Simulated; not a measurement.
# Y4In2F4, PBEsol: a self-consistent calculation at fixed positions

Program: an electronic-structure code (development build), plane waves with its own PAW datasets. The cell is a known structure type with other elements put in, then strained and with its atoms displaced. It was generated, and needn't be a real material.

## Input

Lengths are in Å, energies in eV and positions fractional. Keys for the starting density, mixing and convergence are left out.

```yaml
crystal:
  lattice:
    - [7.181306, -0.071679, 0.050137]
    - [-0.071679, 7.188604, 0.054488]
    - [0.028767, 0.031263, 4.090007]
  atoms:
    - { symbol: "Y", position: [0.186742, 0.672458, 0.466156] }
    - { symbol: "Y", position: [0.331906, 0.157607, 0.516465] }
    - { symbol: "Y", position: [0.824691, 0.326106, 0.499814] }
    - { symbol: "Y", position: [0.663668, 0.798929, 0.5392] }
    - { symbol: In, position: [0.991957, 0.964387, 0.059138] }
    - { symbol: In, position: [0.504518, 0.519342, 0.979259] }
    - { symbol: F, position: [0.365308, 0.881067, 0.970287] }
    - { symbol: F, position: [0.099968, 0.368178, 0.003273] }
    - { symbol: F, position: [0.634315, 0.107501, 0.963174] }
    - { symbol: F, position: [0.879829, 0.634873, 0.994317] }
kpoints:
  mp_grid: { grid: [3, 3, 5], shift: [0.0, 0.5, 0.0] }
magnetization:
  spin_polarized: false
scf:
  occupations: { method: fermi_dirac }
  lower_state_search: "off"
hamiltonian:
  pseudopotentials: { kind: paw }
  xc: pbesol
basis:
  ecutwfc: 420
```

## Result

- Free energy: -29435.2104 eV per cell, -2943.5210 eV per atom (its zero depends on the PAW datasets)
- Energy extrapolated to zero smearing: -29435.0599 eV per cell
- Valence electrons: 98
- k-points at the start of the run: 23
- Spin: not polarised

Electrons near each atom are the smooth valence density's integral over a sphere (radii in Å: Y 1.40, In 1.40, F 0.96). The spheres may overlap, only waves up to 11 Å⁻¹ are summed, and the values aren't ionic charges.

| Atom | Electrons |
|---|---|
| Y 1 | 8.78 |
| Y 2 | 8.70 |
| Y 3 | 8.69 |
| Y 4 | 8.82 |
| In 5 | 11.48 |
| In 6 | 11.57 |
| F 7 | 6.61 |
| F 8 | 6.59 |
| F 9 | 6.59 |
| F 10 | 6.61 |

Long-wave Fourier components of the smooth valence density, as its integral over the cell times exp(-iG·r), in electrons:

| h k l | d, Å | Re | Im |
|---|---|---|---|
| 0 1 0 | 7.187 | 0.20 | 5.55 |
| 1 0 0 | 7.180 | -0.25 | 1.15 |
| 1 -1 0 | 5.131 | 0.68 | -0.84 |
| 1 1 0 | 5.029 | 1.70 | -2.12 |
| 0 0 1 | 4.089 | 14.9 | 1.39 |
| 0 2 0 | 3.593 | 2.37 | -0.34 |
| 2 0 0 | 3.590 | 4.19 | 0.94 |
| 0 1 1 | 3.578 | 1.30 | 1.68 |
| 1 0 1 | 3.575 | -0.43 | -6.02 |
| 1 0 -1 | 3.532 | 4.04 | 8.84 |
| 0 1 -1 | 3.531 | -0.06 | 3.69 |
| 1 -2 0 | 3.240 | -1.54 | -7.97 |
| 2 -1 0 | 3.238 | -2.23 | 0.76 |
| 1 1 1 | 3.206 | 9.58 | -2.47 |

This state isn't known to be the ground state.
